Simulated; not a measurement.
# O3ClK, r2SCAN: a self-consistent calculation at fixed positions

Program: an electronic-structure code (development build), plane waves with its own PAW datasets. The cell matches entry 1531970 of the Crystallography Open Database, at 1.023 times its volume per atom.

## Input

Lengths are in Å, energies in eV and positions fractional. Keys for the starting density, mixing and convergence are left out.

```yaml
crystal:
  lattice:
    - [4.305951, 0.0, 0.0]
    - [0.360317, 4.290845, 0.0]
    - [0.360317, 0.331325, 4.278037]
  atoms:
    - { symbol: O, position: [0.625, 0.625, 0.125] }
    - { symbol: O, position: [0.125, 0.625, 0.625] }
    - { symbol: O, position: [0.625, 0.125, 0.625] }
    - { symbol: Cl, position: [0.5, 0.5, 0.5] }
    - { symbol: K, position: [0.0, 0.0, 0.0] }
kpoints:
  mp_grid: { grid: [4, 4, 4], shift: [0.0, 0.0, 0.0] }
magnetization:
  spin_polarized: false
scf:
  occupations: { method: gaussian, width: 0.0831 }
  lower_state_search: "off"
hamiltonian:
  pseudopotentials: { kind: paw }
  xc: r2scan
basis:
  ecutwfc: 500
```

## Result

- Free energy: -4324.8052 eV per cell, -864.9610 eV per atom (its zero depends on the PAW datasets)
- Energy extrapolated to zero smearing: -4324.8052 eV per cell
- Valence electrons: 34
- k-points at the start of the run: 13
- Spin: not polarised

Electrons near each atom are the smooth valence density's integral over a sphere (radii in Å: O 0.95, Cl 1.28, K 1.40). The spheres may overlap, only waves up to 11 Å⁻¹ are summed, and the values aren't ionic charges.

| Atom | Electrons |
|---|---|
| O 1 | 5.56 |
| O 2 | 5.56 |
| O 3 | 5.56 |
| Cl 4 | 6.88 |
| K 5 | 7.93 |

Long-wave Fourier components of the smooth valence density, as its integral over the cell times exp(-iG·r), in electrons:

| h k l | d, Å | Re | Im |
|---|---|---|---|
| 0 0 1 | 4.278 | -1.76 | 3.74 |
| 0 1 0 | 4.278 | -1.76 | 3.74 |
| 1 0 0 | 4.278 | -1.76 | 3.74 |
| 1 0 1 | 3.149 | 8.66 | 4.36 |
| 1 1 0 | 3.149 | 8.66 | 4.36 |
| 0 1 1 | 3.149 | 8.66 | 4.36 |
| 0 1 -1 | 2.915 | 3.46 | 0.00 |
| 1 0 -1 | 2.915 | 3.46 | 0.00 |
| 1 -1 0 | 2.915 | 3.46 | 0.00 |
| 1 1 1 | 2.686 | -6.49 | -8.43 |
| 1 1 -1 | 2.409 | 9.63 | -7.85 |
| 1 -1 1 | 2.409 | 9.63 | -7.85 |
| 1 -1 -1 | 2.409 | 9.63 | 7.85 |
| 0 0 2 | 2.139 | 4.98 | -9.82 |

This state isn't known to be the ground state.
